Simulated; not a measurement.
# SbNaF6, PBE: a self-consistent calculation at fixed positions

Program: an electronic-structure code (development build), plane waves with its own PAW datasets. The cell is strained, with displaced atoms. It was generated, and needn't be a real material.

## Input

Lengths are in Å, energies in eV and positions fractional. Keys for the starting density, mixing and convergence are left out.

```yaml
crystal:
  lattice:
    - [0.031112, 4.084991, 4.086616]
    - [4.157298, -0.014797, 4.132524]
    - [4.156612, 4.130212, -0.01411]
  atoms:
    - { symbol: Sb, position: [0.996459, 0.999462, 0.999721] }
    - { symbol: Na, position: [0.49359, 0.501405, 0.499332] }
    - { symbol: F, position: [0.772652, 0.224201, 0.227441] }
    - { symbol: F, position: [0.230057, 0.776181, 0.226251] }
    - { symbol: F, position: [0.22387, 0.775629, 0.778592] }
    - { symbol: F, position: [0.776318, 0.229639, 0.776484] }
    - { symbol: F, position: [0.225659, 0.230191, 0.772579] }
    - { symbol: F, position: [0.776542, 0.773168, 0.232569] }
kpoints:
  mp_grid: { grid: [4, 4, 4], shift: [0.5, 0.5, 0.5] }
magnetization:
  spin_polarized: false
scf:
  occupations: { method: fermi_dirac }
  lower_state_search: "off"
hamiltonian:
  pseudopotentials: { kind: paw }
  xc: pbe
basis:
  ecutwfc: 420
```

## Result

- Free energy: -12824.1184 eV per cell, -1603.0148 eV per atom (its zero depends on the PAW datasets)
- Energy extrapolated to zero smearing: -12824.1184 eV per cell
- Valence electrons: 66
- k-points at the start of the run: 32
- Spin: not polarised

Electrons near each atom are the smooth valence density's integral over a sphere (radii in Å: Sb 1.40, Na 1.40, F 0.96). The spheres may overlap, only waves up to 11 Å⁻¹ are summed, and the values aren't ionic charges.

| Atom | Electrons |
|---|---|
| Sb 1 | 14.75 |
| Na 2 | 8.39 |
| F 3 | 6.77 |
| F 4 | 6.76 |
| F 5 | 6.78 |
| F 6 | 6.79 |
| F 7 | 6.76 |
| F 8 | 6.78 |

Long-wave Fourier components of the smooth valence density, as its integral over the cell times exp(-iG·r), in electrons:

| h k l | d, Å | Re | Im |
|---|---|---|---|
| 0 1 0 | 4.786 | 9.33 | 0.04 |
| 0 0 1 | 4.785 | 9.34 | -0.11 |
| 1 1 1 | 4.763 | 9.97 | -0.20 |
| 1 0 0 | 4.715 | 9.47 | -0.11 |
| 0 1 1 | 4.141 | 31.0 | -0.43 |
| 1 1 0 | 4.116 | 30.8 | 0.37 |
| 1 0 1 | 4.115 | 30.8 | 0.53 |
| 0 1 -1 | 2.932 | 5.09 | 0.18 |
| 1 2 1 | 2.931 | 5.31 | 0.27 |
| 1 1 2 | 2.930 | 5.35 | 0.82 |
| 1 0 -1 | 2.908 | 5.19 | -0.11 |
| 1 -1 0 | 2.908 | 5.20 | 0.44 |
| 2 1 1 | 2.889 | 5.28 | 2.06 |
| 1 2 2 | 2.502 | 0.10 | -0.05 |

This state isn't known to be the ground state.
